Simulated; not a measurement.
# Ag4Cd4, PBE: a self-consistent calculation at fixed positions

Program: an electronic-structure code (development build), plane waves with its own PAW datasets. The cell is a known structure type with other elements put in, at an estimated volume. It was generated, and needn't be a real material.

## Input

Lengths are in Å, energies in eV and positions fractional. Keys for the starting density, mixing and convergence are left out.

```yaml
crystal:
  lattice:
    - [3.918074, 0.0, 0.0]
    - [0.0, 3.918074, 0.0]
    - [0.0, 0.0, 12.366702]
  atoms:
    - { symbol: Ag, position: [0.0, 0.0, 0.0] }
    - { symbol: Ag, position: [0.5, 0.0, 0.5] }
    - { symbol: Ag, position: [0.5, 0.5, 0.0] }
    - { symbol: Ag, position: [0.0, 0.5, 0.5] }
    - { symbol: Cd, position: [0.25, 0.25, 0.153] }
    - { symbol: Cd, position: [0.25, 0.25, 0.653] }
    - { symbol: Cd, position: [0.75, 0.75, 0.347] }
    - { symbol: Cd, position: [0.75, 0.75, 0.847] }
kpoints:
  mp_grid: { grid: [5, 5, 2], shift: [0.5, 0.5, 0.0] }
magnetization:
  spin_polarized: false
scf:
  occupations: { method: fermi_dirac, width: 0.1038 }
  lower_state_search: "off"
hamiltonian:
  pseudopotentials: { kind: paw }
  xc: pbe
basis:
  ecutwfc: 420
```

## Result

- Free energy: -63372.9453 eV per cell, -7921.6182 eV per atom (its zero depends on the PAW datasets)
- Energy extrapolated to zero smearing: -63372.8913 eV per cell
- Valence electrons: 156
- k-points at the start of the run: 12
- Spin: not polarised

Electrons near each atom are the smooth valence density's integral over a sphere (radii in Å: Ag 1.40, Cd 1.40). The spheres may overlap, only waves up to 11 Å⁻¹ are summed, and the values aren't ionic charges.

| Atom | Electrons |
|---|---|
| Ag 1 | 18.40 |
| Ag 2 | 18.40 |
| Ag 3 | 18.40 |
| Ag 4 | 18.40 |
| Cd 5 | 18.94 |
| Cd 6 | 18.94 |
| Cd 7 | 18.94 |
| Cd 8 | 18.94 |

Long-wave Fourier components of the smooth valence density, as its integral over the cell times exp(-iG·r), in electrons:

| h k l | d, Å | Re | Im |
|---|---|---|---|
| 0 0 2 | 6.183 | 43.6 | 0.00 |
| 0 1 2 | 3.310 | -53.6 | 0.00 |
| 0 1 -2 | 3.310 | 53.6 | 0.00 |
| 1 0 2 | 3.310 | -53.6 | 0.00 |
| 1 0 -2 | 3.310 | 53.6 | 0.00 |
| 0 0 4 | 3.092 | 9.58 | 0.00 |
| 1 1 0 | 2.771 | -50.8 | 0.00 |
| 1 -1 0 | 2.771 | 50.8 | 0.00 |
| 1 1 1 | 2.704 | 46.4 | 0.00 |
| 1 1 -1 | 2.704 | 46.4 | 0.00 |
| 1 -1 1 | 2.704 | 46.4 | 0.00 |
| 1 -1 -1 | 2.704 | 46.4 | 0.00 |
| 1 1 2 | 2.528 | 16.2 | 0.00 |
| 1 1 -2 | 2.528 | 16.2 | 0.00 |

This state isn't known to be the ground state.
